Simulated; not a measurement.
# Rb3Br3, r2SCAN: a self-consistent calculation at fixed positions

Program: an electronic-structure code (development build), plane waves with its own PAW datasets. The cell is a known structure type with other elements put in, at an estimated volume. It was generated, and needn't be a real material.

## Input

Lengths are in Å, energies in eV and positions fractional. Keys for the starting density, mixing and convergence are left out.

```yaml
crystal:
  lattice:
    - [2.34646, 4.064208, 0.0]
    - [-4.69294, 0.0, 0.0]
    - [0.0, 0.0, 12.895915]
  atoms:
    - { symbol: Rb, position: [0.00143, 0.99976, 0.43596] }
    - { symbol: Rb, position: [0.00024, 0.00167, 0.76929] }
    - { symbol: Rb, position: [0.99833, 0.99858, 0.10263] }
    - { symbol: Br, position: [0.66982, 0.33569, 0.60215] }
    - { symbol: Br, position: [0.66431, 0.33413, 0.93549] }
    - { symbol: Br, position: [0.66587, 0.33018, 0.26882] }
kpoints:
  mp_grid: { grid: [5, 5, 2], shift: [0.0, 0.0, 0.5] }
magnetization:
  spin_polarized: false
scf:
  occupations: { method: cold, width: 0.03 }
  lower_state_search: "off"
hamiltonian:
  pseudopotentials: { kind: paw }
  xc: r2scan
total_charge: -2
basis:
  ecutwfc: 500
```

## Result

- Free energy: -18211.2180 eV per cell, -3035.2030 eV per atom (its zero depends on the PAW datasets)
- Energy extrapolated to zero smearing: -18211.2179 eV per cell
- Valence electrons: 50
- k-points at the start of the run: 9
- Spin: not polarised

Electrons near each atom are the smooth valence density's integral over a sphere (radii in Å: Rb 1.40, Br 1.40). The spheres may overlap, only waves up to 11 Å⁻¹ are summed, and the values aren't ionic charges.

| Atom | Electrons |
|---|---|
| Rb 1 | 7.51 |
| Rb 2 | 7.51 |
| Rb 3 | 7.51 |
| Br 4 | 6.17 |
| Br 5 | 6.17 |
| Br 6 | 6.17 |

Long-wave Fourier components of the smooth valence density, as its integral over the cell times exp(-iG·r), in electrons:

| h k l | d, Å | Re | Im |
|---|---|---|---|
| 0 0 3 | 4.299 | -1.41 | -3.35 |
| 1 0 0 | 4.064 | 10.0 | 11.3 |
| 1 -1 0 | 4.064 | 10.0 | -11.3 |
| 0 1 0 | 4.064 | 10.0 | -11.3 |
| 1 0 1 | 3.876 | -0.10 | 0.07 |
| 1 0 -1 | 3.876 | -0.11 | -0.01 |
| 1 -1 1 | 3.876 | 0.06 | 0.09 |
| 1 -1 -1 | 3.876 | 0.11 | -0.06 |
| 0 1 1 | 3.876 | 0.04 | -0.10 |
| 0 1 -1 | 3.876 | -0.01 | 0.12 |
| 0 1 2 | 3.438 | -0.01 | 0.16 |
| 0 1 -2 | 3.438 | -0.16 | 0.07 |
| 1 0 2 | 3.438 | 0.14 | -0.11 |
| 1 0 -2 | 3.438 | -0.14 | 0.09 |

This state isn't known to be the ground state.
